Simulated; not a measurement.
# La2Fe2As2O2, r2SCAN with spin-orbit coupling: a self-consistent calculation at fixed positions

Program: an electronic-structure code (development build), plane waves with its own PAW datasets. The cell matches entry 4107570 of the Crystallography Open Database, at 0.990 times its volume per atom.

## Input

Lengths are in Å, energies in eV and positions fractional. Keys for the starting density, mixing and convergence are left out.

```yaml
crystal:
  lattice:
    - [4.0219, 0.0, 0.0]
    - [0.0, 4.0219, 0.0]
    - [0.0, 0.0, 8.711809]
  atoms:
    - { symbol: La, position: [0.25, 0.25, 0.14154] }
    - { symbol: La, position: [0.75, 0.75, 0.85846] }
    - { symbol: Fe, position: [0.75, 0.25, 0.5] }
    - { symbol: Fe, position: [0.25, 0.75, 0.5] }
    - { symbol: As, position: [0.25, 0.25, 0.6512] }
    - { symbol: As, position: [0.75, 0.75, 0.3488] }
    - { symbol: O, position: [0.75, 0.25, 0.0] }
    - { symbol: O, position: [0.25, 0.75, 0.0] }
kpoints:
  mp_grid: { grid: [5, 5, 2], shift: [0.0, 0.0, 0.0] }
magnetization:
  noncollinear: true
  spin_orbit: true
scf:
  occupations: { method: fermi_dirac, width: 0.0446 }
hamiltonian:
  pseudopotentials: { kind: paw_fr }
  xc: r2scan
basis:
  ecutwfc: 500
```

## Result

- Free energy: -32340.1352 eV per cell, -4042.5169 eV per atom (its zero depends on the PAW datasets)
- Energy extrapolated to zero smearing: -32340.1211 eV per cell
- Valence electrons: 96
- k-points at the start of the run: 12
- Spin: spinor wavefunctions, with every site's spin moment under 0.01 μB

Electrons near each atom are the smooth valence density's integral over a sphere (radii in Å: La 1.40, Fe 1.40, As 1.40, O 0.95). The spheres may overlap, only waves up to 11 Å⁻¹ are summed, and the values aren't ionic charges.

| Atom | Electrons |
|---|---|
| La 1 | 8.28 |
| La 2 | 8.28 |
| Fe 3 | 15.79 |
| Fe 4 | 15.79 |
| As 5 | 14.35 |
| As 6 | 14.35 |
| O 7 | 5.77 |
| O 8 | 5.77 |

Long-wave Fourier components of the smooth valence density, as its integral over the cell times exp(-iG·r), in electrons:

| h k l | d, Å | Re | Im |
|---|---|---|---|
| 0 0 1 | 8.712 | -23.4 | 0.00 |
| 0 0 2 | 4.356 | 27.2 | 0.00 |
| 0 1 1 | 3.652 | 10.1 | 0.00 |
| 0 1 -1 | 3.652 | -10.1 | 0.00 |
| 1 0 1 | 3.652 | 10.1 | 0.00 |
| 1 0 -1 | 3.652 | -10.1 | 0.00 |
| 0 1 2 | 2.955 | -26.5 | 0.00 |
| 0 1 -2 | 2.955 | 26.5 | 0.00 |
| 1 0 2 | 2.955 | -26.5 | 0.00 |
| 1 0 -2 | 2.955 | 26.5 | 0.00 |
| 0 0 3 | 2.904 | -1.33 | 0.00 |
| 1 1 0 | 2.844 | 4.26 | 0.00 |
| 1 -1 0 | 2.844 | -4.26 | 0.00 |
| 1 1 1 | 2.704 | -6.30 | 0.00 |

A later search on this cell and these settings reached a state 141 meV per atom lower, so the state above isn't the ground state.
